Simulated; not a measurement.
# Sc8As6, r2SCAN: a self-consistent calculation at fixed positions

Program: an electronic-structure code (development build), plane waves with its own PAW datasets. The cell is a known structure type with other elements put in, at an estimated volume. It was generated, and needn't be a real material.

## Input

Lengths are in Å, energies in eV and positions fractional. Keys for the starting density, mixing and convergence are left out.

```yaml
crystal:
  lattice:
    - [0.0, 3.811056, 0.0]
    - [7.084131, -1.905528, 0.0]
    - [2.113361, 0.0, -9.782934]
  atoms:
    - { symbol: Sc, position: [0.662, 0.324, 0.556] }
    - { symbol: As, position: [0.8225, 0.645, 0.653] }
    - { symbol: Sc, position: [0.437, 0.874, 0.7175] }
    - { symbol: As, position: [0.3675, 0.735, 0.982] }
    - { symbol: Sc, position: [0.0045, 0.009, 0.5005] }
    - { symbol: Sc, position: [0.5695, 0.139, 0.286] }
    - { symbol: As, position: [0.645, 0.29, 0.014] }
    - { symbol: Sc, position: [0.356, 0.712, 0.448] }
    - { symbol: As, position: [0.937, 0.874, 0.2755] }
    - { symbol: As, position: [0.19, 0.38, 0.353] }
    - { symbol: As, position: [0.066, 0.132, 0.7375] }
    - { symbol: Sc, position: [0.0, 0.0, 0.0] }
    - { symbol: Sc, position: [0.226, 0.452, 0.827] }
    - { symbol: Sc, position: [0.786, 0.572, 0.16] }
kpoints:
  mp_grid: { grid: [5, 3, 2], shift: [0.5, 0.0, 0.0] }
magnetization:
  spin_polarized: false
scf:
  occupations: { method: fermi_dirac }
  lower_state_search: "off"
hamiltonian:
  pseudopotentials: { kind: paw }
  xc: r2scan
basis:
  ecutwfc: 500
```

## Result

- Free energy: -46329.9435 eV per cell, -3309.2817 eV per atom (its zero depends on the PAW datasets)
- Energy extrapolated to zero smearing: -46329.7813 eV per cell
- Valence electrons: 178
- k-points at the start of the run: 16
- Spin: not polarised

Electrons near each atom are the smooth valence density's integral over a sphere (radii in Å: Sc 1.40, As 1.40). The spheres may overlap, only waves up to 11 Å⁻¹ are summed, and the values aren't ionic charges.

| Atom | Electrons |
|---|---|
| Sc 1 | 9.64 |
| As 2 | 14.52 |
| Sc 3 | 9.83 |
| As 4 | 14.39 |
| Sc 5 | 9.91 |
| Sc 6 | 9.74 |
| As 7 | 14.30 |
| Sc 8 | 9.74 |
| As 9 | 14.53 |
| As 10 | 14.43 |
| As 11 | 14.51 |
| Sc 12 | 9.60 |
| Sc 13 | 9.63 |
| Sc 14 | 9.61 |

Long-wave Fourier components of the smooth valence density, as its integral over the cell times exp(-iG·r), in electrons:

| h k l | d, Å | Re | Im |
|---|---|---|---|
| 0 0 1 | 9.783 | -5.22 | 1.57 |
| 0 1 0 | 6.924 | 3.68 | 2.49 |
| 0 1 1 | 6.316 | -2.81 | -0.02 |
| 0 1 -1 | 5.161 | -0.41 | -0.10 |
| 0 0 2 | 4.891 | -0.90 | 2.21 |
| 0 1 2 | 4.464 | 3.09 | 1.78 |
| 1 0 0 | 3.675 | 10.9 | 0.43 |
| 1 -1 0 | 3.675 | 10.9 | -0.43 |
| 0 1 -2 | 3.649 | -13.8 | -1.20 |
| 1 0 1 | 3.505 | -2.17 | 1.02 |
| 1 -1 -1 | 3.505 | -2.17 | -1.02 |
| 0 2 1 | 3.505 | 11.3 | -1.43 |
| 0 2 0 | 3.462 | -11.4 | 3.85 |
| 1 0 -1 | 3.378 | -17.5 | 0.78 |

This state isn't known to be the ground state.
